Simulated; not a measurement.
# B8Co11Hf4, r2SCAN: a self-consistent calculation at fixed positions

Program: an electronic-structure code (development build), plane waves with its own PAW datasets. The cell is a crystal's, with a point defect. It was generated, and needn't be a real material.

## Input

Lengths are in Å, energies in eV and positions fractional. Keys for the starting density, mixing and convergence are left out.

```yaml
crystal:
  lattice:
    - [2.479092, 4.2299, -6.20044]
    - [-2.435432, 4.198425, 3.095893]
    - [4.890676, 0.018528, 3.086105]
  atoms:
    - { symbol: B, position: [0.006824, 0.675259, 0.333275] }
    - { symbol: B, position: [0.516849, 0.185894, 0.855081] }
    - { symbol: B, position: [0.261865, 0.390859, 0.10486] }
    - { symbol: B, position: [0.752098, 0.910204, 0.568653] }
    - { symbol: B, position: [0.235774, 0.08924, 0.441154] }
    - { symbol: B, position: [0.766427, 0.588041, 0.922372] }
    - { symbol: B, position: [0.502059, 0.83745, 0.160962] }
    - { symbol: B, position: [0.992404, 0.32946, 0.663799] }
    - { symbol: Co, position: [0.251879, 0.755645, 0.236637] }
    - { symbol: Co, position: [0.006407, 0.992936, 0.504026] }
    - { symbol: Co, position: [0.752931, 0.2399, 0.738559] }
    - { symbol: Co, position: [0.497398, 0.467781, 0.013] }
    - { symbol: Co, position: [0.102135, 0.365151, 0.372481] }
    - { symbol: Co, position: [0.621608, 0.893025, 0.87601] }
    - { symbol: Co, position: [0.886452, 0.653243, 0.617656] }
    - { symbol: Co, position: [0.995892, 0.476744, 0.962105] }
    - { symbol: Co, position: [0.50973, 0.982141, 0.48088] }
    - { symbol: Co, position: [0.248504, 0.243781, 0.737199] }
    - { symbol: Co, position: [0.750233, 0.744038, 0.264361] }
    - { symbol: Hf, position: [0.000724, 0.981614, 0.993207] }
    - { symbol: Hf, position: [0.503008, 0.48098, 0.46749] }
    - { symbol: Hf, position: [0.260042, 0.777565, 0.767134] }
    - { symbol: Hf, position: [0.756488, 0.253719, 0.252457] }
kpoints:
  mp_grid: { grid: [3, 3, 3], shift: [0.5, 0.5, 0.5] }
magnetization:
  spin_polarized: false
scf:
  occupations: { method: fermi_dirac }
  lower_state_search: "off"
hamiltonian:
  pseudopotentials: { kind: paw }
  xc: r2scan
basis:
  ecutwfc: 500
```

## Result

- Free energy: -120637.7789 eV per cell, -5245.1208 eV per atom (its zero depends on the PAW datasets)
- Energy extrapolated to zero smearing: -120637.5685 eV per cell
- Valence electrons: 315
- k-points at the start of the run: 14
- Spin: not polarised

Electrons near each atom are the smooth valence density's integral over a sphere (radii in Å: B 1.15, Co 1.39, Hf 1.40). The spheres may overlap, only waves up to 11 Å⁻¹ are summed, and the values aren't ionic charges.

| Atom | Electrons |
|---|---|
| B 1 | 3.05 |
| B 2 | 3.06 |
| B 3 | 2.79 |
| B 4 | 3.23 |
| B 5 | 3.15 |
| B 6 | 2.91 |
| B 7 | 2.97 |
| B 8 | 3.26 |
| Co 9 | 17.21 |
| Co 10 | 17.83 |
| Co 11 | 17.56 |
| Co 12 | 17.43 |
| Co 13 | 17.48 |
| Co 14 | 17.38 |
| Co 15 | 17.66 |
| Co 16 | 17.51 |
| Co 17 | 17.30 |
| Co 18 | 17.43 |
| Co 19 | 17.57 |
| Hf 20 | 23.86 |
| Hf 21 | 23.87 |
| Hf 22 | 23.87 |
| Hf 23 | 23.90 |

Long-wave Fourier components of the smooth valence density, as its integral over the cell times exp(-iG·r), in electrons:

| h k l | d, Å | Re | Im |
|---|---|---|---|
| 1 0 0 | 7.690 | 13.6 | 13.3 |
| 0 0 1 | 5.690 | -11.6 | 6.97 |
| 0 1 0 | 5.653 | -1.48 | 6.97 |
| 1 -1 0 | 4.996 | -1.27 | 7.06 |
| 1 0 -1 | 4.986 | -5.75 | -1.44 |
| 1 0 1 | 4.250 | 30.1 | 3.14 |
| 0 1 -1 | 4.217 | 3.11 | -9.14 |
| 1 1 0 | 4.212 | 31.6 | -0.90 |
| 2 0 0 | 3.845 | 6.75 | -11.5 |
| 0 1 1 | 3.831 | -0.50 | 22.5 |
| 1 -1 -1 | 3.798 | -16.1 | 12.8 |
| 1 -1 1 | 3.712 | 4.04 | 2.56 |
| 1 1 -1 | 3.683 | 15.6 | 16.4 |
| 2 -1 0 | 3.478 | 5.75 | -10.3 |

This state isn't known to be the ground state.
